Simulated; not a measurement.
# Ba3As4Cd2, PBE: a self-consistent calculation at fixed positions

Program: an electronic-structure code (development build), plane waves with its own PAW datasets. The cell is a crystal's, with a point defect. It was generated, and needn't be a real material.

## Input

Lengths are in Å, energies in eV and positions fractional. Keys for the starting density, mixing and convergence are left out.

```yaml
crystal:
  lattice:
    - [-0.006107, 4.646512, 0.090104]
    - [8.280886, -2.334582, -0.176]
    - [2.789944, -0.135813, -6.889749]
  atoms:
    - { symbol: Ba, position: [0.091485, 0.281685, 0.462065] }
    - { symbol: Ba, position: [0.827657, 0.739757, 0.565458] }
    - { symbol: Ba, position: [0.013254, 0.013861, 0.982997] }
    - { symbol: As, position: [0.454589, 0.695015, 0.917755] }
    - { symbol: Cd, position: [0.656359, 0.311151, 0.046711] }
    - { symbol: As, position: [0.22474, 0.364789, 0.874048] }
    - { symbol: As, position: [0.759909, 0.591489, 0.161682] }
    - { symbol: Cd, position: [0.53784, 0.03856, 0.627147] }
    - { symbol: As, position: [0.514062, 0.024424, 0.36482] }
kpoints:
  mp_grid: { grid: [4, 3, 3], shift: [0.5, 0.5, 0.5] }
magnetization:
  spin_polarized: false
scf:
  occupations: { method: fermi_dirac }
  lower_state_search: "off"
hamiltonian:
  pseudopotentials: { kind: paw }
  xc: pbe
basis:
  ecutwfc: 420
```

## Result

- Free energy: -53782.2518 eV per cell, -5975.8058 eV per atom (its zero depends on the PAW datasets)
- Energy extrapolated to zero smearing: -53782.2014 eV per cell
- Valence electrons: 130
- k-points at the start of the run: 18
- Spin: not polarised

Electrons near each atom are the smooth valence density's integral over a sphere (radii in Å: Ba 1.40, As 1.40, Cd 1.40). The spheres may overlap, only waves up to 11 Å⁻¹ are summed, and the values aren't ionic charges.

| Atom | Electrons |
|---|---|
| Ba 1 | 7.45 |
| Ba 2 | 7.41 |
| Ba 3 | 7.49 |
| As 4 | 14.04 |
| Cd 5 | 18.91 |
| As 6 | 14.20 |
| As 7 | 14.09 |
| Cd 8 | 19.48 |
| As 9 | 14.88 |

Long-wave Fourier components of the smooth valence density, as its integral over the cell times exp(-iG·r), in electrons:

| h k l | d, Å | Re | Im |
|---|---|---|---|
| 0 1 0 | 7.623 | 5.34 | -14.2 |
| 0 0 1 | 6.841 | 17.6 | 4.50 |
| 0 1 1 | 6.507 | -35.4 | 2.31 |
| 1 0 0 | 4.458 | -33.1 | 16.8 |
| 1 -1 0 | 4.427 | -10.4 | -1.02 |
| 0 1 -1 | 4.322 | -32.6 | -9.38 |
| 0 2 1 | 4.073 | -27.2 | 6.42 |
| 1 -1 -1 | 4.001 | 41.7 | -5.77 |
| 1 0 1 | 3.874 | 20.0 | -1.54 |
| 0 2 0 | 3.812 | 3.32 | -5.97 |
| 0 1 2 | 3.707 | 0.34 | -11.6 |
| 1 0 -1 | 3.610 | -17.7 | 6.24 |
| 1 -1 1 | 3.486 | -4.58 | -0.02 |
| 1 -2 -1 | 3.479 | 29.2 | 3.06 |

This state isn't known to be the ground state.
